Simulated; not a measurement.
# IrSi3La, a composed functional: a self-consistent calculation at fixed positions

Program: an electronic-structure code (development build), plane waves with its own PAW datasets. The cell is strained, with displaced atoms. It was generated, and needn't be a real material.

## Input

Lengths are in Å, energies in eV and positions fractional. Keys for the starting density, mixing and convergence are left out.

```yaml
crystal:
  lattice:
    - [0.002147, 4.152927, -0.073891]
    - [4.267523, 0.002147, -0.106313]
    - [2.256963, 2.16242, -4.765179]
  atoms:
    - { symbol: Ir, position: [0.00017, 0.991872, 0.988391] }
    - { symbol: Si, position: [0.753014, 0.716011, 0.490173] }
    - { symbol: Si, position: [0.663017, 0.112476, 0.759814] }
    - { symbol: Si, position: [0.126937, 0.606966, 0.764442] }
    - { symbol: La, position: [0.352106, 0.307308, 0.300038] }
kpoints:
  mp_grid: { grid: [5, 5, 4], shift: [0.5, 0.0, 0.5] }
magnetization:
  spin_polarized: false
scf:
  occupations: { method: fermi_dirac, width: 0.0141 }
  lower_state_search: "off"
hamiltonian:
  pseudopotentials: { kind: paw }
  xc: { exchange: { rpbe: 0.69, slater: 0.31 }, correlation: pbesol }
basis:
  ecutwfc: 420
```

## Result

- Free energy: -19926.8039 eV per cell, -3985.3608 eV per atom (its zero depends on the PAW datasets)
- Energy extrapolated to zero smearing: -19926.8034 eV per cell
- Valence electrons: 40
- k-points at the start of the run: 50
- Spin: not polarised

Electrons near each atom are the smooth valence density's integral over a sphere (radii in Å: Ir 1.40, Si 1.40, La 1.40). The spheres may overlap, only waves up to 11 Å⁻¹ are summed, and the values aren't ionic charges.

| Atom | Electrons |
|---|---|
| Ir 1 | 16.55 |
| Si 2 | 3.89 |
| Si 3 | 4.03 |
| Si 4 | 3.87 |
| La 5 | 8.39 |

Long-wave Fourier components of the smooth valence density, as its integral over the cell times exp(-iG·r), in electrons:

| h k l | d, Å | Re | Im |
|---|---|---|---|
| 0 0 1 | 4.668 | 9.26 | -1.09 |
| 0 1 1 | 3.955 | 8.25 | 3.36 |
| 1 0 1 | 3.845 | 8.74 | 4.05 |
| 0 1 0 | 3.805 | 9.73 | -2.98 |
| 1 0 0 | 3.743 | 9.04 | -2.45 |
| 1 -1 0 | 2.975 | 12.6 | -1.37 |
| 1 1 1 | 2.974 | 12.5 | 2.80 |
| 1 1 2 | 2.581 | 7.18 | -2.75 |
| 0 1 2 | 2.577 | 10.5 | 3.93 |
| 1 0 2 | 2.534 | 10.7 | 2.64 |
| 1 -1 -1 | 2.520 | 7.60 | 3.06 |
| 1 -1 1 | 2.498 | 5.66 | -2.94 |
| 0 1 -1 | 2.455 | 10.5 | -0.82 |
| 1 0 -1 | 2.448 | 10.3 | -2.01 |

This state isn't known to be the ground state.
